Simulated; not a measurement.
# SbB, r2SCAN: a self-consistent calculation at fixed positions

Program: an electronic-structure code (development build), plane waves with its own PAW datasets. The cell is a known structure type with other elements put in, then strained and with its atoms displaced. It was generated, and needn't be a real material.

## Input

Lengths are in Å, energies in eV and positions fractional. Keys for the starting density, mixing and convergence are left out.

```yaml
crystal:
  lattice:
    - [3.498168, -0.005311, 0.030989]
    - [-0.005311, 3.527658, 0.006942]
    - [0.030989, 0.006942, 3.487665]
  atoms:
    - { symbol: Sb, position: [0.953326, 0.009352, 0.054981] }
    - { symbol: B, position: [0.536288, 0.57567, 0.532079] }
kpoints:
  mp_grid: { grid: [5, 5, 5], shift: [0.5, 0.5, 0.5] }
magnetization:
  spin_polarized: false
scf:
  occupations: { method: fermi_dirac }
  lower_state_search: "off"
hamiltonian:
  pseudopotentials: { kind: paw }
  xc: r2scan
basis:
  ecutwfc: 500
```

## Result

- Free energy: -6651.8841 eV per cell, -3325.9420 eV per atom (its zero depends on the PAW datasets)
- Energy extrapolated to zero smearing: -6651.8531 eV per cell
- Valence electrons: 18
- k-points at the start of the run: 63
- Spin: not polarised

Electrons near each atom are the smooth valence density's integral over a sphere (radii in Å: Sb 1.40, B 1.15). The spheres may overlap, only waves up to 11 Å⁻¹ are summed, and the values aren't ionic charges.

| Atom | Electrons |
|---|---|
| Sb 1 | 12.85 |
| B 2 | 2.09 |

Long-wave Fourier components of the smooth valence density, as the integral over the cell of the density times exp(-iG·r), in electrons:

| h k l | d, Å | Re | Im |
|---|---|---|---|
| 0 1 0 | 3.528 | 8.51 | 0.15 |
| 1 0 0 | 3.498 | 7.92 | 3.22 |
| 0 0 1 | 3.487 | 7.75 | -3.03 |
| 1 0 1 | 2.492 | 8.16 | -0.73 |
| 1 -1 0 | 2.488 | 7.75 | 2.76 |
| 0 1 1 | 2.485 | 7.44 | -3.41 |
| 1 1 0 | 2.480 | 7.77 | 1.22 |
| 0 1 -1 | 2.475 | 7.83 | 1.88 |
| 1 0 -1 | 2.448 | 6.61 | 4.33 |
| 1 1 1 | 2.036 | 5.71 | -0.41 |
| 1 -1 1 | 2.035 | 5.60 | 0.03 |
| 1 -1 -1 | 2.016 | 4.22 | 3.64 |
| 1 1 -1 | 2.006 | 4.66 | 3.32 |
| 0 2 0 | 1.764 | 5.04 | -0.71 |

This state isn't known to be the ground state.
